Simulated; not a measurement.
# GdRh5, PBEsol: a self-consistent calculation at fixed positions

Program: an electronic-structure code (development build), plane waves with its own PAW datasets. The cell is strained, with displaced atoms. It was generated, and needn't be a real material.

## Input

Lengths are in Å, energies in eV and positions fractional. Keys for the starting density, mixing and convergence are left out.

```yaml
crystal:
  lattice:
    - [5.093539, 0.006737, 0.014085]
    - [-2.540935, 4.437276, 0.015478]
    - [0.011735, 0.021667, 4.195754]
  atoms:
    - { symbol: Gd, position: [0.002728, 0.001891, 0.989995] }
    - { symbol: Rh, position: [0.503566, 0.011157, 0.495258] }
    - { symbol: Rh, position: [0.504552, 0.495653, 0.497799] }
    - { symbol: Rh, position: [0.012252, 0.519671, 0.510214] }
    - { symbol: Rh, position: [0.331837, 0.680102, 0.98516] }
    - { symbol: Rh, position: [0.68556, 0.342418, 0.007952] }
kpoints:
  mp_grid: { grid: [4, 4, 4], shift: [0.0, 0.0, 0.5] }
magnetization:
  spin_polarized: false
scf:
  occupations: { method: fermi_dirac, width: 0.1481 }
  lower_state_search: "off"
hamiltonian:
  pseudopotentials: { kind: paw }
  xc: pbesol
basis:
  ecutwfc: 420
```

## Result

- Free energy: -40916.4814 eV per cell, -6819.4136 eV per atom (its zero depends on the PAW datasets)
- Energy extrapolated to zero smearing: -40915.6577 eV per cell
- Valence electrons: 103
- k-points at the start of the run: 32
- Spin: not polarised

Electrons near each atom are the smooth valence density's integral over a sphere (radii in Å: Gd 1.40, Rh 1.40). The spheres may overlap, only waves up to 11 Å⁻¹ are summed, and the values aren't ionic charges.

| Atom | Electrons |
|---|---|
| Gd 1 | 15.90 |
| Rh 2 | 16.63 |
| Rh 3 | 16.59 |
| Rh 4 | 16.66 |
| Rh 5 | 16.57 |
| Rh 6 | 16.58 |

Long-wave Fourier components of the smooth valence density, as its integral over the cell times exp(-iG·r), in electrons:

| h k l | d, Å | Re | Im |
|---|---|---|---|
| 0 1 0 | 4.441 | -13.1 | 1.13 |
| 1 0 0 | 4.423 | -12.0 | 0.08 |
| 1 -1 0 | 4.413 | -15.2 | -2.36 |
| 0 0 1 | 4.196 | 0.01 | 1.68 |
| 0 1 1 | 3.065 | 9.39 | 0.00 |
| 1 0 1 | 3.059 | 13.4 | 2.21 |
| 1 -1 -1 | 3.041 | 10.4 | 1.48 |
| 1 -1 1 | 3.040 | 7.87 | 1.20 |
| 0 1 -1 | 3.034 | 12.2 | 0.64 |
| 1 0 -1 | 3.029 | 10.4 | -0.89 |
| 1 1 0 | 2.562 | 18.1 | 0.13 |
| 1 -2 0 | 2.557 | 17.8 | 2.87 |
| 2 -1 0 | 2.547 | 17.7 | 0.41 |
| 0 2 0 | 2.220 | 22.4 | -1.59 |

This state isn't known to be the ground state.
